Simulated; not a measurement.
# P2Hg, revPBE: a self-consistent calculation at fixed positions

Program: an electronic-structure code (development build), plane waves with its own PAW datasets. The cell is a known structure type with other elements put in, at an estimated volume. It was generated, and needn't be a real material.

## Input

Lengths are in Å, energies in eV and positions fractional. Keys for the starting density, mixing and convergence are left out.

```yaml
crystal:
  lattice:
    - [3.890364, 0.0, 0.0]
    - [-1.945182, 3.369154, 0.0]
    - [0.0, 0.0, 4.361172]
  atoms:
    - { symbol: P, position: [0.3333, 0.6667, 0.5] }
    - { symbol: P, position: [0.6666, 0.3333, 0.5] }
    - { symbol: Hg, position: [0.0, 0.0, 0.0] }
kpoints:
  mp_grid: { grid: [5, 5, 4], shift: [0.0, 0.0, 0.0] }
magnetization:
  spin_polarized: false
scf:
  occupations: { method: fermi_dirac }
  lower_state_search: "off"
hamiltonian:
  pseudopotentials: { kind: paw }
  xc: revpbe
basis:
  ecutwfc: 420
```

## Result

- Free energy: -15337.8502 eV per cell, -5112.6167 eV per atom (its zero depends on the PAW datasets)
- Energy extrapolated to zero smearing: -15337.8238 eV per cell
- Valence electrons: 30
- k-points at the start of the run: 27
- Spin: not polarised

Electrons near each atom are the smooth valence density's integral over a sphere (radii in Å: P 1.39, Hg 1.40). The spheres may overlap, only waves up to 11 Å⁻¹ are summed, and the values aren't ionic charges.

| Atom | Electrons |
|---|---|
| P 1 | 4.71 |
| P 2 | 4.71 |
| Hg 3 | 18.55 |

Long-wave Fourier components of the smooth valence density, as its integral over the cell times exp(-iG·r), in electrons:

| h k l | d, Å | Re | Im |
|---|---|---|---|
| 0 0 1 | 4.361 | 9.80 | 0.00 |
| 1 0 0 | 3.369 | 11.5 | 0.00 |
| 1 -1 0 | 3.369 | 11.5 | 0.00 |
| 0 1 0 | 3.369 | 11.5 | 0.00 |
| 1 0 1 | 2.666 | 12.5 | 0.00 |
| 1 0 -1 | 2.666 | 12.5 | 0.00 |
| 1 -1 1 | 2.666 | 12.5 | 0.00 |
| 1 -1 -1 | 2.666 | 12.5 | 0.00 |
| 0 1 1 | 2.666 | 12.5 | 0.00 |
| 0 1 -1 | 2.666 | 12.5 | 0.00 |
| 0 0 2 | 2.181 | 9.88 | 0.00 |
| 2 -1 0 | 1.945 | 7.92 | 0.00 |
| 1 1 0 | 1.945 | 7.92 | 0.00 |
| 1 -2 0 | 1.945 | 7.92 | 0.00 |

This state isn't known to be the ground state.
